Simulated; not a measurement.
# Sn2S2Ni3, PBEsol: a self-consistent calculation at fixed positions

Program: an electronic-structure code (development build), plane waves with its own PAW datasets. The cell is strained, with displaced atoms. It was generated, and needn't be a real material.

## Input

Lengths are in Å, energies in eV and positions fractional. Keys for the starting density, mixing and convergence are left out.

```yaml
crystal:
  lattice:
    - [5.652311, 0.124997, 0.082265]
    - [2.876849, 4.564216, 0.140559]
    - [2.87143, 1.636128, 4.457214]
  atoms:
    - { symbol: Sn, position: [0.505655, 0.527395, 0.471777] }
    - { symbol: S, position: [0.267855, 0.246786, 0.157195] }
    - { symbol: S, position: [0.725093, 0.782023, 0.791806] }
    - { symbol: Sn, position: [0.015382, 0.003429, 0.017077] }
    - { symbol: Ni, position: [0.954577, 0.50479, 0.519755] }
    - { symbol: Ni, position: [0.462171, 0.060963, 0.496406] }
    - { symbol: Ni, position: [0.486788, 0.459722, 0.066276] }
kpoints:
  mp_grid: { grid: [4, 4, 4], shift: [0.0, 0.5, 0.5] }
magnetization:
  spin_polarized: false
scf:
  occupations: { method: fermi_dirac }
  lower_state_search: "off"
hamiltonian:
  pseudopotentials: { kind: paw }
  xc: pbesol
basis:
  ecutwfc: 420
```

## Result

- Free energy: -31085.4351 eV per cell, -4440.7764 eV per atom (its zero depends on the PAW datasets)
- Energy extrapolated to zero smearing: -31085.3729 eV per cell
- Valence electrons: 94
- k-points at the start of the run: 32
- Spin: not polarised

Electrons near each atom are the smooth valence density's integral over a sphere (radii in Å: Sn 1.40, S 1.32, Ni 1.38). The spheres may overlap, only waves up to 11 Å⁻¹ are summed, and the values aren't ionic charges.

| Atom | Electrons |
|---|---|
| Sn 1 | 12.25 |
| S 2 | 5.99 |
| S 3 | 5.65 |
| Sn 4 | 12.31 |
| Ni 5 | 18.05 |
| Ni 6 | 18.35 |
| Ni 7 | 18.88 |

Long-wave Fourier components of the smooth valence density, as its integral over the cell times exp(-iG·r), in electrons:

| h k l | d, Å | Re | Im |
|---|---|---|---|
| 1 1 1 | 4.613 | 43.7 | -3.53 |
| 1 0 0 | 4.442 | -17.0 | -1.22 |
| 0 0 1 | 4.380 | -13.5 | -7.17 |
| 0 1 0 | 4.206 | -15.1 | -7.75 |
| 1 1 0 | 3.837 | -3.24 | 0.72 |
| 1 0 1 | 3.825 | -2.17 | 4.56 |
| 0 1 1 | 3.779 | -0.87 | 3.83 |
| 2 1 1 | 2.825 | 5.07 | 1.35 |
| 1 1 2 | 2.770 | 2.96 | -5.62 |
| 1 0 -1 | 2.699 | 7.52 | -10.6 |
| 1 2 1 | 2.685 | 3.69 | -13.0 |
| 1 -1 0 | 2.613 | 8.12 | -12.6 |
| 0 1 -1 | 2.606 | 8.36 | -4.47 |
| 2 1 2 | 2.396 | -9.02 | 0.07 |

This state isn't known to be the ground state.
